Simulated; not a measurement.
# Pb2F2Ru, a composed functional: a self-consistent calculation at fixed positions

Program: an electronic-structure code (development build), plane waves with its own PAW datasets. The cell is a known structure type with other elements put in, at an estimated volume. It was generated, and needn't be a real material.

## Input

Lengths are in Å, energies in eV and positions fractional. Keys for the starting density, mixing and convergence are left out.

```yaml
crystal:
  lattice:
    - [0.0, 3.77082009, 0.0]
    - [3.77082009, 0.0, 0.0]
    - [1.88541004, 1.88541004, -6.26862611]
  atoms:
    - { symbol: Pb, position: [0.15, 0.15, 0.7] }
    - { symbol: Pb, position: [0.85, 0.85, 0.3] }
    - { symbol: F, position: [0.75, 0.25, 0.5] }
    - { symbol: F, position: [0.25, 0.75, 0.5] }
    - { symbol: Ru, position: [0.5, 0.5, 0.0] }
kpoints:
  mp_grid: { grid: [3, 3, 2], shift: [0, 0, 0] }
magnetization:
  spin_polarized: false
scf:
  occupations: { method: fermi_dirac, width: 0.0631 }
hamiltonian:
  pseudopotentials: { kind: paw }
  xc:
    exchange: pbe
    correlation: pbe
    exx: [{ coeff: 0.217, omega: 0.405 }, { coeff: 0.08 }]
basis:
  ecutwfc: 420
```

## Result

The hybrid ran on the mesh above. Its free energy and density were then corrected to a 5×5×3 mesh, by adding the change that a PBE run showed between the two meshes.

- Free energy: -31308.4755 eV per cell, -6261.6951 eV per atom (its zero depends on the PAW datasets)
- Valence electrons: 58
- k-points at the start of the run: 8
- Spin: not polarised

Electrons near each atom are the smooth valence density's integral over a sphere (radii in Å: Pb 1.40, F 0.96, Ru 1.40). The spheres may overlap, only waves up to 11 Å⁻¹ are summed, and the values aren't ionic charges.

| Atom | Electrons |
|---|---|
| Pb 1 | 11.98 |
| Pb 2 | 11.98 |
| F 3 | 6.83 |
| F 4 | 6.83 |
| Ru 5 | 14.77 |

Long-wave Fourier components of the smooth valence density, as its integral over the cell times exp(-iG·r), in electrons:

| h k l | d, Å | Re | Im |
|---|---|---|---|
| 0 0 1 | 6.269 | -6.10 | 0.00 |
| 0 1 0 | 3.611 | -0.87 | 0.00 |
| 0 1 1 | 3.611 | -0.87 | 0.00 |
| 1 0 0 | 3.611 | -0.87 | 0.00 |
| 1 0 1 | 3.611 | -0.87 | 0.00 |
| 0 0 2 | 3.134 | 8.34 | 0.00 |
| 0 1 2 | 2.800 | -22.2 | 0.00 |
| 1 0 2 | 2.800 | -22.2 | 0.00 |
| 0 1 -1 | 2.800 | -22.2 | 0.00 |
| 1 0 -1 | 2.800 | -22.2 | 0.00 |
| 1 1 1 | 2.666 | 11.5 | 0.00 |
| 1 -1 0 | 2.666 | 11.5 | 0.00 |
| 1 1 2 | 2.454 | 13.9 | 0.00 |
| 1 1 0 | 2.454 | 13.9 | 0.00 |

This state isn't known to be the ground state.
